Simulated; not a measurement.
# O8H2Cu2, r2SCAN: a self-consistent calculation at fixed positions

Program: an electronic-structure code (development build), plane waves with its own PAW datasets. The cell is a known structure type with other elements put in, then strained and with its atoms displaced. It was generated, and needn't be a real material.

## Input

Lengths are in Å, energies in eV and positions fractional. Keys for the starting density, mixing and convergence are left out.

```yaml
crystal:
  lattice:
    - [4.563039, 0.028236, -0.01658]
    - [-0.180053, 4.54282, -0.018293]
    - [-0.905113, 0.032399, 5.529575]
  atoms:
    - { symbol: O, position: [0.757824, 0.593051, 0.359801] }
    - { symbol: O, position: [0.220742, 0.426614, 0.617183] }
    - { symbol: H, position: [0.039038, 0.245681, 0.286436] }
    - { symbol: H, position: [0.966581, 0.743331, 0.654068] }
    - { symbol: O, position: [0.259672, 0.931536, 0.414508] }
    - { symbol: O, position: [0.769753, 0.022172, 0.577962] }
    - { symbol: Cu, position: [0.501747, 0.229149, 0.838969] }
    - { symbol: Cu, position: [0.496413, 0.748764, 0.125798] }
    - { symbol: O, position: [0.229698, 0.395047, 0.164602] }
    - { symbol: O, position: [0.755292, 0.580365, 0.828491] }
    - { symbol: O, position: [0.758719, 0.085291, 0.134495] }
    - { symbol: O, position: [0.288666, 0.901033, 0.899563] }
kpoints:
  mp_grid: { grid: [4, 4, 3], shift: [0.0, 0.0, 0.5] }
magnetization:
  spin_polarized: false
scf:
  occupations: { method: fermi_dirac, width: 0.0826 }
  lower_state_search: "off"
hamiltonian:
  pseudopotentials: { kind: paw }
  xc: r2scan
basis:
  ecutwfc: 500
```

## Result

- Free energy: -17810.4041 eV per cell, -1484.2003 eV per atom (its zero depends on the PAW datasets)
- Energy extrapolated to zero smearing: -17810.2384 eV per cell
- Valence electrons: 88
- k-points at the start of the run: 26
- Spin: not polarised

Electrons near each atom are the smooth valence density's integral over a sphere (radii in Å: O 0.95, H 0.66, Cu 1.40). The spheres may overlap, only waves up to 11 Å⁻¹ are summed, and the values aren't ionic charges.

| Atom | Electrons |
|---|---|
| O 1 | 5.35 |
| O 2 | 5.29 |
| H 3 | 0.47 |
| H 4 | 0.36 |
| O 5 | 5.18 |
| O 6 | 5.20 |
| Cu 7 | 19.22 |
| Cu 8 | 20.13 |
| O 9 | 5.38 |
| O 10 | 5.34 |
| O 11 | 5.46 |
| O 12 | 5.70 |

Long-wave Fourier components of the smooth valence density, as its integral over the cell times exp(-iG·r), in electrons:

| h k l | d, Å | Re | Im |
|---|---|---|---|
| 0 0 1 | 5.526 | 17.0 | 0.72 |
| 0 1 0 | 4.544 | 2.91 | 1.81 |
| 1 0 0 | 4.498 | -30.1 | 0.00 |
| 1 0 -1 | 3.810 | -20.7 | 2.09 |
| 0 1 1 | 3.514 | 20.3 | 2.29 |
| 0 1 -1 | 3.505 | -18.5 | 0.81 |
| 1 -1 0 | 3.250 | -1.96 | 2.02 |
| 1 0 1 | 3.237 | -20.2 | -3.10 |
| 1 1 0 | 3.146 | -5.38 | -1.11 |
| 1 -1 -1 | 2.963 | -28.0 | 3.89 |
| 1 1 -1 | 2.878 | 21.4 | -2.27 |
| 0 0 2 | 2.763 | -6.32 | -1.73 |
| 1 -1 1 | 2.664 | 19.6 | -0.30 |
| 1 1 1 | 2.610 | -18.7 | -5.76 |

This state isn't known to be the ground state.
